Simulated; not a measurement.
# SrB6, a composed functional: a self-consistent calculation at fixed positions

Program: an electronic-structure code (development build), plane waves with its own PAW datasets. The cell matches entry 5910016 of the Crystallography Open Database, at 0.995 times its volume per atom.

## Input

Lengths are in Å, energies in eV and positions fractional. Keys for the starting density, mixing and convergence are left out.

```yaml
crystal:
  lattice:
    - [4.182491, 0.0, 0.0]
    - [0.0, 4.182491, 0.0]
    - [0.0, 0.0, 4.182491]
  atoms:
    - { symbol: Sr, position: [0.0, 0.0, 0.0] }
    - { symbol: B, position: [0.5, 0.5, 0.207] }
    - { symbol: B, position: [0.5, 0.5, 0.793] }
    - { symbol: B, position: [0.207, 0.5, 0.5] }
    - { symbol: B, position: [0.793, 0.5, 0.5] }
    - { symbol: B, position: [0.5, 0.207, 0.5] }
    - { symbol: B, position: [0.5, 0.793, 0.5] }
kpoints:
  mp_grid: { grid: [4, 4, 4], shift: [0.5, 0.5, 0.5] }
magnetization:
  spin_polarized: false
scf:
  occupations: { method: fermi_dirac, width: 0.0417 }
  lower_state_search: "off"
hamiltonian:
  pseudopotentials: { kind: paw }
  xc: { exchange: rpbe, correlation: pbe }
basis:
  ecutwfc: 420
```

## Result

- Free energy: -4496.1283 eV per cell, -642.3040 eV per atom (its zero depends on the PAW datasets)
- Energy extrapolated to zero smearing: -4496.1283 eV per cell
- Valence electrons: 28
- k-points at the start of the run: 4
- Spin: not polarised

Electrons near each atom are the smooth valence density's integral over a sphere (radii in Å: Sr 1.40, B 1.15). The spheres may overlap, only waves up to 11 Å⁻¹ are summed, and the values aren't ionic charges.

| Atom | Electrons |
|---|---|
| Sr 1 | 8.04 |
| B 2 | 3.60 |
| B 3 | 3.60 |
| B 4 | 3.60 |
| B 5 | 3.60 |
| B 6 | 3.60 |
| B 7 | 3.60 |

Long-wave Fourier components of the smooth valence density, as its integral over the cell times exp(-iG·r), in electrons:

| h k l | d, Å | Re | Im |
|---|---|---|---|
| 0 0 1 | 4.183 | -0.82 | 0.00 |
| 0 1 0 | 4.183 | -0.82 | 0.00 |
| 1 0 0 | 4.183 | -0.82 | 0.00 |
| 0 1 1 | 2.958 | 5.83 | 0.00 |
| 0 1 -1 | 2.958 | 5.83 | 0.00 |
| 1 0 1 | 2.958 | 5.83 | 0.00 |
| 1 0 -1 | 2.958 | 5.83 | 0.00 |
| 1 1 0 | 2.958 | 5.83 | 0.00 |
| 1 -1 0 | 2.958 | 5.83 | 0.00 |
| 1 1 1 | 2.415 | 5.02 | 0.00 |
| 1 1 -1 | 2.415 | 5.02 | 0.00 |
| 1 -1 1 | 2.415 | 5.02 | 0.00 |
| 1 -1 -1 | 2.415 | 5.02 | 0.00 |
| 0 0 2 | 2.091 | 3.96 | 0.00 |

This state isn't known to be the ground state.
